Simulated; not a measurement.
# O2Ho2Se, r2SCAN: a self-consistent calculation at fixed positions

Program: an electronic-structure code (development build), plane waves with its own PAW datasets. The cell matches entry 2310836 of the Crystallography Open Database, at 1.015 times its volume per atom.

## Input

Lengths are in Å, energies in eV and positions fractional. Keys for the starting density, mixing and convergence are left out.

```yaml
crystal:
  lattice:
    - [3.826095, 0.0, 0.0]
    - [-1.913048, 3.313497, 0.0]
    - [0.0, 0.0, 6.799937]
  atoms:
    - { symbol: O, position: [0.3333, 0.6667, 0.62] }
    - { symbol: O, position: [0.6667, 0.3333, 0.38] }
    - { symbol: Ho, position: [0.3333, 0.6667, 0.29] }
    - { symbol: Ho, position: [0.6667, 0.3333, 0.71] }
    - { symbol: Se, position: [0.0, 0.0, 0.0] }
kpoints:
  mp_grid: { grid: [5, 5, 3], shift: [0.0, 0.0, 0.0] }
magnetization:
  spin_polarized: false
scf:
  occupations: { method: fermi_dirac }
  lower_state_search: standard
hamiltonian:
  pseudopotentials: { kind: paw }
  xc: r2scan
basis:
  ecutwfc: 500
```

## Result

- Free energy: -29281.4410 eV per cell, -5856.2882 eV per atom (its zero depends on the PAW datasets)
- Energy extrapolated to zero smearing: -29281.1051 eV per cell
- Valence electrons: 70
- k-points at the start of the run: 38 (the crystal's symmetry wasn't imposed)
- Spin: not polarised

Electrons near each atom are the smooth valence density's integral over a sphere (radii in Å: O 0.95, Ho 1.40, Se 1.40). The spheres may overlap, only waves up to 11 Å⁻¹ are summed, and the values aren't ionic charges.

| Atom | Electrons |
|---|---|
| O 1 | 5.73 |
| O 2 | 5.73 |
| Ho 3 | 18.94 |
| Ho 4 | 18.94 |
| Se 5 | 15.21 |

Long-wave Fourier components of the smooth valence density, as its integral over the cell times exp(-iG·r), in electrons:

| h k l | d, Å | Re | Im |
|---|---|---|---|
| 0 0 1 | 6.800 | -2.95 | 0.00 |
| 0 0 2 | 3.400 | -13.1 | 0.00 |
| 0 1 0 | 3.313 | -7.62 | 0.00 |
| 1 -1 0 | 3.313 | -7.65 | 0.00 |
| 1 0 0 | 3.313 | -7.62 | 0.00 |
| 0 1 1 | 2.979 | 34.7 | 0.00 |
| 0 1 -1 | 2.979 | 0.48 | 0.00 |
| 1 -1 1 | 2.979 | 34.7 | 0.00 |
| 1 -1 -1 | 2.979 | 0.50 | 0.00 |
| 1 0 1 | 2.979 | 0.48 | 0.00 |
| 1 0 -1 | 2.979 | 34.7 | 0.00 |
| 0 1 2 | 2.373 | 15.8 | 0.00 |
| 0 1 -2 | 2.373 | 21.6 | 0.00 |
| 1 -1 2 | 2.373 | 15.9 | 0.00 |

This state isn't known to be the ground state.
